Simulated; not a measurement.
# STe, r2SCAN: a self-consistent calculation at fixed positions

Program: an electronic-structure code (development build), plane waves with its own PAW datasets. The system is an isolated atom, molecule or cluster in a periodic box.

## Input

Lengths are in Å, energies in eV and positions fractional. Keys for the starting density, mixing and convergence are left out.

```yaml
crystal:
  lattice:
    - [9.374487, 0.0, 0.0]
    - [0.0, 9.753059, 0.0]
    - [0.0, 0.0, 11.027278]
  atoms:
    - { symbol: S, position: [0.50223495, 0.445982229, 0.596744201], spin: 0.5 }
    - { symbol: Te, position: [0.49776505, 0.554017771, 0.403255799], spin: 0.5 }
kpoints:
  mp_grid: { grid: [1, 1, 1], shift: [0.0, 0.0, 0.0] }
magnetization:
  spin_polarized: true
scf:
  occupations: { method: gaussian, width: 0.068 }
hamiltonian:
  pseudopotentials: { kind: paw }
  xc: r2scan
basis:
  ecutwfc: 500
total_charge: 1
```

## Result

- Free energy: -7892.4721 eV per cell, -3946.2360 eV per atom (its zero depends on the PAW datasets)
- Energy extrapolated to zero smearing: -7892.4721 eV per cell
- Valence electrons: 21
- k-points at the start of the run: 1
- Spin: collinear
- Total spin moment of the cell: about 1.0 μB

Electrons near each atom are the smooth valence density's integral over a sphere (radii in Å: S 1.32, Te 1.40). The spheres may overlap, only waves up to 11 Å⁻¹ are summed, and the values aren't ionic charges. The spin moments are the program's own, from other spheres that don't overlap.

| Atom | Electrons | Spin moment, μB |
|---|---|---|
| S 1 | 4.86 | -0.17 |
| Te 2 | 13.75 | 0.44 |

Long-wave Fourier components of the smooth valence density, as its integral over the cell times exp(-iG·r), in electrons:

| h k l | d, Å | Re | Im |
|---|---|---|---|
| 0 0 1 | 11.027 | -16.5 | -5.24 |
| 0 1 0 | 9.753 | -18.7 | 3.03 |
| 1 0 0 | 9.374 | -19.6 | -0.13 |
| 0 1 1 | 7.306 | 18.2 | 2.35 |
| 0 1 -1 | 7.306 | 11.2 | -7.17 |
| 1 0 1 | 7.142 | 15.3 | 5.14 |
| 1 0 -1 | 7.142 | 15.6 | -4.94 |
| 1 1 0 | 6.759 | 17.6 | -2.80 |
| 1 -1 0 | 6.759 | 17.3 | 3.03 |
| 1 1 1 | 5.762 | -17.1 | -2.39 |
| 1 1 -1 | 5.762 | -10.7 | 6.85 |
| 1 -1 1 | 5.762 | -10.3 | -6.98 |
| 1 -1 -1 | 5.762 | -17.0 | 2.15 |
| 0 0 2 | 5.514 | 6.30 | 7.90 |

This state isn't known to be the ground state.
